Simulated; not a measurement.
# CsPbF6, a composed functional: a self-consistent calculation at fixed positions

Program: an electronic-structure code (development build), plane waves with its own PAW datasets. The cell is a known structure type with other elements put in, then strained and with its atoms displaced. It was generated, and needn't be a real material.

## Input

Lengths are in Å, energies in eV and positions fractional. Keys for the starting density, mixing and convergence are left out.

```yaml
crystal:
  lattice:
    - [4.118574, 2.324272, 2.824049]
    - [-3.913969, 2.352784, 2.50678]
    - [0.126995, -4.607869, 2.608086]
  atoms:
    - { symbol: Cs, position: [0.487489, 0.523111, 0.483629] }
    - { symbol: Pb, position: [0.991899, 0.991211, 0.9852] }
    - { symbol: F, position: [0.209756, 0.298828, 0.947205] }
    - { symbol: F, position: [0.91006, 0.198574, 0.292209] }
    - { symbol: F, position: [0.273483, 0.915794, 0.212676] }
    - { symbol: F, position: [0.802777, 0.723882, 0.079554] }
    - { symbol: F, position: [0.076833, 0.79743, 0.709662] }
    - { symbol: F, position: [0.707098, 0.068832, 0.779121] }
kpoints:
  mp_grid: { grid: [2, 2, 2], shift: [0, 0, 0] }
magnetization:
  spin_polarized: false
scf:
  occupations: { method: fermi_dirac, width: 0.0124 }
hamiltonian:
  pseudopotentials: { kind: paw }
  xc: { exchange: pbe, correlation: pbe, exx: { coeff: 0.105 } }
basis:
  ecutwfc: 420
```

## Result

The hybrid ran on the mesh above. Its free energy and density were then corrected to a 4×4×4 mesh, by adding the change that a PBE run showed between the two meshes.

- Free energy: -22423.6497 eV per cell, -2802.9562 eV per atom (its zero depends on the PAW datasets)
- Valence electrons: 65
- k-points at the start of the run: 8
- Spin: not polarised

Electrons near each atom are the smooth valence density's integral over a sphere (radii in Å: Cs 1.40, Pb 1.40, F 0.96). The spheres may overlap, only waves up to 11 Å⁻¹ are summed, and the values aren't ionic charges.

| Atom | Electrons |
|---|---|
| Cs 1 | 6.68 |
| Pb 2 | 13.67 |
| F 3 | 6.72 |
| F 4 | 6.71 |
| F 5 | 6.70 |
| F 6 | 6.81 |
| F 7 | 6.84 |
| F 8 | 6.73 |

Long-wave Fourier components of the smooth valence density, as its integral over the cell times exp(-iG·r), in electrons:

| h k l | d, Å | Re | Im |
|---|---|---|---|
| 1 0 0 | 5.425 | 17.1 | 0.21 |
| 0 0 1 | 5.177 | 15.9 | -0.57 |
| 0 1 0 | 5.076 | 17.2 | 2.21 |
| 0 1 -1 | 4.023 | 13.3 | -1.48 |
| 1 -1 0 | 4.006 | 14.0 | 1.18 |
| 1 0 -1 | 3.995 | 15.0 | -0.56 |
| 1 0 1 | 3.537 | 11.1 | 0.05 |
| 1 1 0 | 3.466 | 12.3 | 2.73 |
| 0 1 1 | 3.325 | 9.48 | 1.16 |
| 1 -1 1 | 3.263 | 12.4 | -0.90 |
| 1 1 -1 | 3.201 | 10.3 | 2.19 |
| 1 -1 -1 | 3.081 | 12.4 | -0.28 |
| 2 0 0 | 2.712 | -3.89 | 0.96 |
| 1 1 1 | 2.640 | -22.1 | 1.33 |

This state isn't known to be the ground state.
